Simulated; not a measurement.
# AgCd2Au, a composed functional: a self-consistent calculation at fixed positions

Program: an electronic-structure code (development build), plane waves with its own PAW datasets. The cell matches entry 2310024 of the Crystallography Open Database, at 0.995 times its volume per atom.

## Input

Lengths are in Å, energies in eV and positions fractional. Keys for the starting density, mixing and convergence are left out.

```yaml
crystal:
  lattice:
    - [0.0, 3.317162, 3.317162]
    - [3.317162, 0.0, 3.317162]
    - [3.317162, 3.317162, 0.0]
  atoms:
    - { symbol: Ag, position: [0.0, 0.0, 0.0] }
    - { symbol: Cd, position: [0.25, 0.25, 0.25] }
    - { symbol: Cd, position: [0.75, 0.75, 0.75] }
    - { symbol: Au, position: [0.5, 0.5, 0.5] }
kpoints:
  mp_grid: { grid: [3, 3, 3], shift: [0, 0, 0] }
magnetization:
  spin_polarized: false
scf:
  occupations: { method: fermi_dirac, width: 0.013 }
hamiltonian:
  pseudopotentials: { kind: paw }
  xc:
    exchange: pbe
    correlation: pbe
    exx: { coeff: 0.102, omega: 0.255 }
basis:
  ecutwfc: 420
```

## Result

The hybrid ran on the mesh above. Its free energy and density were then corrected to a 5×5×5 mesh, by adding the change that a PBE run showed between the two meshes.

- Free energy: -37254.8059 eV per cell, -9313.7015 eV per atom (its zero depends on the PAW datasets)
- Valence electrons: 78
- k-points at the start of the run: 4
- Spin: not polarised

Electrons near each atom are the smooth valence density's integral over a sphere (radii in Å: Ag 1.40, Cd 1.40, Au 1.40). The spheres may overlap, only waves up to 11 Å⁻¹ are summed, and the values aren't ionic charges.

| Atom | Electrons |
|---|---|
| Ag 1 | 18.11 |
| Cd 2 | 18.82 |
| Cd 3 | 18.82 |
| Au 4 | 17.89 |

Long-wave Fourier components of the smooth valence density, as the integral over the cell of the density times exp(-iG·r), in electrons:

| h k l | d, Å | Re | Im |
|---|---|---|---|
| 0 1 0 | 3.830 | 0.62 | 0.00 |
| 1 0 0 | 3.830 | 0.62 | 0.00 |
| 0 0 1 | 3.830 | 0.62 | 0.00 |
| 1 1 1 | 3.830 | 0.62 | 0.00 |
| 0 1 1 | 3.317 | -2.41 | 0.00 |
| 1 0 1 | 3.317 | -2.41 | 0.00 |
| 1 1 0 | 3.317 | -2.41 | 0.00 |
| 0 1 -1 | 2.346 | 41.1 | 0.00 |
| 1 0 -1 | 2.346 | 41.1 | 0.00 |
| 1 2 1 | 2.346 | 41.1 | 0.00 |
| 1 -1 0 | 2.346 | 41.1 | 0.00 |
| 2 1 1 | 2.346 | 41.1 | 0.00 |
| 1 1 2 | 2.346 | 41.1 | 0.00 |
| 0 1 2 | 2.000 | 1.34 | 0.00 |

This state isn't known to be the ground state.
